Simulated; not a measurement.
# PbCrO3, r2SCANh: a self-consistent calculation at fixed positions

Program: an electronic-structure code (development build), plane waves with its own PAW datasets. The cell is a known structure type with other elements put in, at an estimated volume. It was generated, and needn't be a real material.

## Input

Lengths are in Å, energies in eV and positions fractional. Keys for the starting density, mixing and convergence are left out.

```yaml
crystal:
  lattice:
    - [3.79924781, 0.0, 0.0]
    - [0.0, 3.79924781, 0.0]
    - [0.0, 0.0, 4.67106814]
  atoms:
    - { symbol: Pb, position: [0.0, 0.0, 0.0] }
    - { symbol: Cr, position: [0.5, 0.5, 0.5668], spin: 3.0 }
    - { symbol: O, position: [0.5, 0.5, 0.2102] }
    - { symbol: O, position: [0.5, 0.0, 0.6889] }
    - { symbol: O, position: [0.0, 0.5, 0.6889] }
kpoints:
  mp_grid: { grid: [3, 3, 2], shift: [0, 0, 0] }
magnetization:
  spin_polarized: true
scf:
  occupations: { method: methfessel_paxton, width: 0.0686 }
hamiltonian:
  pseudopotentials: { kind: paw }
  xc: r2scanh
basis:
  ecutwfc: 500
```

## Result

The hybrid ran on the mesh above. Its free energy and density were then corrected to a 5×5×4 mesh, by adding the change that an r2SCAN run showed between the two meshes.

- Free energy: -17007.4871 eV per cell, -3401.4974 eV per atom (its zero depends on the PAW datasets)
- Valence electrons: 46
- Spin: collinear
- Total spin moment of the cell: about 2.0 μB

Electrons near each atom are the smooth valence density's integral over a sphere (radii in Å: Pb 1.40, Cr 1.40, O 0.95). The spheres may overlap, only waves up to 11 Å⁻¹ are summed, and the values aren't ionic charges. The spin moments are the program's own, from other spheres that don't overlap.

| Atom | Electrons | Spin moment, μB |
|---|---|---|
| Pb 1 | 11.88 | -0.01 |
| Cr 2 | 14.47 | 1.70 |
| O 3 | 5.70 | -0.14 |
| O 4 | 5.72 | -0.07 |
| O 5 | 5.72 | -0.07 |

Long-wave Fourier components of the smooth valence density, as the integral over the cell of the density times exp(-iG·r), in electrons:

| h k l | d, Å | Re | Im |
|---|---|---|---|
| 0 0 1 | 4.671 | -2.80 | 9.36 |
| 0 1 0 | 3.799 | -6.32 | 0.00 |
| 1 0 0 | 3.799 | -6.32 | 0.00 |
| 0 1 1 | 2.947 | 14.6 | 0.57 |
| 0 1 -1 | 2.947 | 14.6 | -0.57 |
| 1 0 1 | 2.947 | 14.6 | 0.57 |
| 1 0 -1 | 2.947 | 14.6 | -0.57 |
| 1 1 0 | 2.687 | 10.9 | 0.00 |
| 1 -1 0 | 2.687 | 10.9 | 0.00 |
| 0 0 2 | 2.336 | 2.13 | -12.7 |
| 1 1 1 | 2.329 | 2.16 | -7.29 |
| 1 1 -1 | 2.329 | 2.16 | 7.29 |
| 1 -1 1 | 2.329 | 2.16 | -7.29 |
| 1 -1 -1 | 2.329 | 2.16 | 7.29 |

This state isn't known to be the ground state. The atoms' spin moments are those before the correction to the finer mesh. A hybrid can settle in a wrong state on a partly filled d or f shell, so these values are doubtful.
